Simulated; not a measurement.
# CsF3Pb, PBEsol: a self-consistent calculation at fixed positions

Program: an electronic-structure code (development build), plane waves with its own PAW datasets. The cell is a slab in vacuum. It was generated, and needn't be a real material.

## Input

Lengths are in Å, energies in eV and positions fractional. Keys for the starting density, mixing and convergence are left out.

```yaml
crystal:
  lattice:
    - [4.653549, 0.0, 0.0]
    - [0.015778, 4.646967, 0.0]
    - [0.0, 0.0, 15.441186]
  atoms:
    - { symbol: Cs, position: [0.523823, 0.475669, 0.066885] }
    - { symbol: F, position: [0.989107, 0.468122, 0.222341] }
    - { symbol: F, position: [0.960746, 0.984137, 0.080349] }
    - { symbol: F, position: [0.521611, 0.988579, 0.203056] }
    - { symbol: Pb, position: [0.999177, 0.93658, 0.240911] }
kpoints:
  mp_grid: { grid: [4, 4, 1], shift: [0.5, 0.0, 0.0] }
magnetization:
  spin_polarized: false
scf:
  occupations: { method: methfessel_paxton, width: 0.0207 }
  lower_state_search: "off"
hamiltonian:
  pseudopotentials: { kind: paw }
  xc: pbesol
basis:
  ecutwfc: 420
```

## Result

- Free energy: -19745.4520 eV per cell, -3949.0904 eV per atom (its zero depends on the PAW datasets)
- Energy extrapolated to zero smearing: -19745.4520 eV per cell
- Valence electrons: 44
- k-points at the start of the run: 8
- Spin: not polarised

Electrons near each atom are the smooth valence density's integral over a sphere (radii in Å: Cs 1.40, F 0.96, Pb 1.40). The spheres may overlap, only waves up to 11 Å⁻¹ are summed, and the values aren't ionic charges.

| Atom | Electrons |
|---|---|
| Cs 1 | 6.67 |
| F 2 | 6.67 |
| F 3 | 6.62 |
| F 4 | 6.65 |
| Pb 5 | 11.83 |

Long-wave Fourier components of the smooth valence density, as its integral over the cell times exp(-iG·r), in electrons:

| h k l | d, Å | Re | Im |
|---|---|---|---|
| 0 0 1 | 15.441 | 17.9 | -34.0 |
| 0 0 2 | 7.721 | -15.8 | -19.0 |
| 0 0 3 | 5.147 | -7.92 | 8.20 |
| 1 0 0 | 4.654 | 11.2 | 3.75 |
| 0 1 0 | 4.647 | 10.7 | 2.93 |
| 1 0 1 | 4.456 | 2.94 | -8.68 |
| 1 0 -1 | 4.456 | -1.80 | 13.5 |
| 0 1 1 | 4.450 | 5.22 | -10.2 |
| 0 1 -1 | 4.450 | -0.79 | 10.1 |
| 1 0 2 | 3.986 | -7.41 | -1.23 |
| 1 0 -2 | 3.986 | -12.3 | 1.54 |
| 0 1 2 | 3.981 | -7.52 | -7.08 |
| 0 1 -2 | 3.981 | -7.98 | 1.24 |
| 0 0 4 | 3.860 | 13.0 | 1.43 |

This state isn't known to be the ground state.
